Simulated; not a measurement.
# LaBi2, a composed functional +U: a self-consistent calculation at fixed positions

Program: an electronic-structure code (development build), plane waves with its own PAW datasets. The cell is a known structure type with other elements put in, then strained and with its atoms displaced. It was generated, and needn't be a real material.

## Input

Lengths are in Å, energies in eV and positions fractional. Keys for the starting density, mixing and convergence are left out.

```yaml
crystal:
  lattice:
    - [0.085002, 3.705238, 3.671575]
    - [3.611308, -0.023092, 3.779669]
    - [3.607945, 3.809969, -0.019729]
  atoms:
    - { symbol: La, position: [0.003853, 0.039393, 0.015812] }
    - { symbol: Bi, position: [0.21967, 0.308736, 0.245216] }
    - { symbol: Bi, position: [0.79776, 0.730114, 0.74739] }
kpoints:
  mp_grid: { grid: [4, 4, 4], shift: [0.5, 0.5, 0.5] }
magnetization:
  spin_polarized: false
scf:
  occupations: { method: gaussian, width: 0.11 }
  lower_state_search: "off"
hamiltonian:
  pseudopotentials: { kind: paw }
  xc: { exchange: r2scan, correlation: pbesol }
  hubbard:
    projectors: all-electron-ortho-atomic
    sites: [{ species: La, l: f, u_eff: 5.14 }]
basis:
  ecutwfc: 500
```

## Result

- Free energy: -31126.8989 eV per cell, -10375.6330 eV per atom (its zero depends on the PAW datasets)
- Energy extrapolated to zero smearing: -31126.8888 eV per cell
- Valence electrons: 41
- k-points at the start of the run: 32
- Spin: not polarised

Electrons near each atom are the smooth valence density's integral over a sphere (radii in Å: La 1.40, Bi 1.40). The spheres may overlap, only waves up to 11 Å⁻¹ are summed, and the values aren't ionic charges.

| Atom | Electrons |
|---|---|
| La 1 | 8.29 |
| Bi 2 | 12.99 |
| Bi 3 | 12.99 |

Eigenvalues of the Hubbard occupation matrices (for one spin):

- La 1 4f: 0.00 0.00 0.01 0.01 0.01 0.01 0.02

Long-wave Fourier components of the smooth valence density, as its integral over the cell times exp(-iG·r), in electrons:

| h k l | d, Å | Re | Im |
|---|---|---|---|
| 0 1 0 | 4.306 | 0.93 | -0.94 |
| 0 0 1 | 4.300 | 6.42 | -0.65 |
| 1 1 1 | 4.277 | 5.74 | -2.30 |
| 1 0 0 | 4.144 | 11.1 | -0.42 |
| 1 0 1 | 3.767 | -13.5 | -0.09 |
| 1 1 0 | 3.733 | -13.9 | 1.95 |
| 0 1 1 | 3.566 | -13.3 | 0.02 |
| 0 1 -1 | 2.698 | 16.4 | -2.42 |
| 1 1 2 | 2.620 | 16.1 | -3.14 |
| 1 2 1 | 2.611 | 14.9 | -5.25 |
| 2 1 1 | 2.607 | 15.5 | -3.86 |
| 1 -1 0 | 2.560 | 14.2 | 1.43 |
| 1 0 -1 | 2.547 | 15.5 | -0.76 |
| 1 0 2 | 2.289 | -0.76 | -0.42 |

This state isn't known to be the ground state.
